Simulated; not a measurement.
# CuPr3, a composed functional: a self-consistent calculation at fixed positions

Program: an electronic-structure code (development build), plane waves with its own PAW datasets. The cell is a known structure type with other elements put in, at an estimated volume. It was generated, and needn't be a real material.

## Input

Lengths are in Å, energies in eV and positions fractional. Keys for the starting density, mixing and convergence are left out.

```yaml
crystal:
  lattice:
    - [4.876253, 0.0, 0.0]
    - [0.0, 4.876253, 0.0]
    - [0.0, 0.0, 4.876253]
  atoms:
    - { symbol: Cu, position: [0.0, 0.0, 0.0], spin: 1.0 }
    - { symbol: Pr, position: [0.0, 0.5, 0.5], spin: 2.0 }
    - { symbol: Pr, position: [0.5, 0.0, 0.5], spin: 2.0 }
    - { symbol: Pr, position: [0.5, 0.5, 0.0], spin: 2.0 }
kpoints:
  mp_grid: { grid: [2, 2, 2], shift: [0, 0, 0] }
magnetization:
  spin_polarized: true
scf:
  occupations: { method: fermi_dirac, width: 0.0757 }
hamiltonian:
  pseudopotentials: { kind: paw }
  xc: { exchange: pbesol, correlation: pbesol, exx: { coeff: 0.183 } }
basis:
  ecutwfc: 420
```

## Result

The hybrid ran on the mesh above. Its free energy and density were then corrected to a 4×4×4 mesh, by adding the change that a PBEsol run showed between the two meshes.

- Free energy: -27180.0741 eV per cell, -6795.0185 eV per atom (its zero depends on the PAW datasets)
- Valence electrons: 58
- Spin: collinear
- Total spin moment of the cell: about 9.3 μB

Electrons near each atom are the smooth valence density's integral over a sphere (radii in Å: Cu 1.40, Pr 1.40). The spheres may overlap, only waves up to 11 Å⁻¹ are summed, and the values aren't ionic charges. The spin moments are the program's own, from other spheres that don't overlap.

| Atom | Electrons | Spin moment, μB |
|---|---|---|
| Cu 1 | 18.22 | 0.09 |
| Pr 2 | 10.48 | 2.41 |
| Pr 3 | 10.47 | 2.46 |
| Pr 4 | 10.47 | 2.52 |

Long-wave Fourier components of the smooth valence density, as its integral over the cell times exp(-iG·r), in electrons:

| h k l | d, Å | Re | Im |
|---|---|---|---|
| 0 0 1 | 4.876 | 7.96 | 0.00 |
| 0 1 0 | 4.876 | 7.99 | 0.00 |
| 1 0 0 | 4.876 | 8.01 | 0.00 |
| 0 1 1 | 3.448 | 8.91 | 0.00 |
| 0 1 -1 | 3.448 | 8.92 | 0.00 |
| 1 0 1 | 3.448 | 8.93 | 0.00 |
| 1 0 -1 | 3.448 | 8.93 | 0.00 |
| 1 1 0 | 3.448 | 8.95 | 0.00 |
| 1 -1 0 | 3.448 | 8.95 | 0.00 |
| 1 1 1 | 2.815 | 29.2 | 0.00 |
| 1 1 -1 | 2.815 | 29.2 | 0.00 |
| 1 -1 1 | 2.815 | 29.2 | 0.00 |
| 1 -1 -1 | 2.815 | 29.2 | 0.00 |
| 0 0 2 | 2.438 | 24.9 | 0.00 |

A later search on this cell and these settings reached a state 1.7 meV per atom lower, so the state above isn't the ground state. An open f shell has many self-consistent states, and a run often ends in a higher one.
